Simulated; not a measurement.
# GaO2Cu, LC-ωPBE: a self-consistent calculation at fixed positions

Program: an electronic-structure code (development build), plane waves with its own PAW datasets. The cell is strained, with displaced atoms. It was generated, and needn't be a real material.

## Input

Lengths are in Å, energies in eV and positions fractional. Keys for the starting density, mixing and convergence are left out.

```yaml
crystal:
  lattice:
    - [0.785996, -1.341277, -2.628823]
    - [0.017557, 1.588994, -2.64963]
    - [5.219165, 1.351348, 2.594493]
  atoms:
    - { symbol: Ga, position: [0.49428, 0.524075, 0.507867] }
    - { symbol: O, position: [0.113867, 0.077147, 0.327348] }
    - { symbol: O, position: [0.904334, 0.848464, 0.68232] }
    - { symbol: Cu, position: [0.995516, 0.998396, 0.996399], spin: 1.0 }
kpoints:
  mp_grid: { grid: [4, 4, 2], shift: [0, 0, 0] }
magnetization:
  spin_polarized: true
scf:
  occupations: { method: fermi_dirac }
hamiltonian:
  pseudopotentials: { kind: paw }
  xc: lc_wpbe
basis:
  ecutwfc: 420
```

## Result

The hybrid ran on the mesh above. Its free energy and density were then corrected to a 7×7×3 mesh, by adding the change that a PBE run showed between the two meshes.

- Free energy: -11546.8227 eV per cell, -2886.7057 eV per atom (its zero depends on the PAW datasets)
- Valence electrons: 44
- k-points at the start of the run: 20
- Spin: collinear, with every site's spin moment under 0.01 μB

Electrons near each atom are the smooth valence density's integral over a sphere (radii in Å: Ga 1.40, O 0.95, Cu 1.40). The spheres may overlap, only waves up to 11 Å⁻¹ are summed, and the values aren't ionic charges.

| Atom | Electrons |
|---|---|
| Ga 1 | 12.64 |
| O 2 | 5.76 |
| O 3 | 5.80 |
| Cu 4 | 18.94 |

Long-wave Fourier components of the smooth valence density, as the integral over the cell of the density times exp(-iG·r), in electrons:

| h k l | d, Å | Re | Im |
|---|---|---|---|
| 0 0 1 | 5.732 | 1.17 | 1.09 |
| 0 0 2 | 2.866 | 17.7 | 0.12 |
| 1 1 -1 | 2.636 | 11.7 | 2.12 |
| 0 1 0 | 2.621 | 11.4 | 2.84 |
| 1 0 0 | 2.593 | 11.7 | -0.28 |
| 1 1 0 | 2.560 | 23.1 | -0.14 |
| 0 1 -1 | 2.530 | 23.4 | -0.45 |
| 1 0 -1 | 2.501 | 22.9 | 0.71 |
| 0 1 1 | 2.260 | 13.6 | -2.44 |
| 1 1 -2 | 2.258 | 13.9 | -1.72 |
| 1 0 1 | 2.245 | 13.7 | 1.09 |
| 1 1 1 | 2.122 | -1.52 | 1.02 |
| 0 1 -2 | 2.095 | -1.43 | -1.88 |
| 1 0 -2 | 2.077 | -1.51 | -1.20 |

This state isn't known to be the ground state.
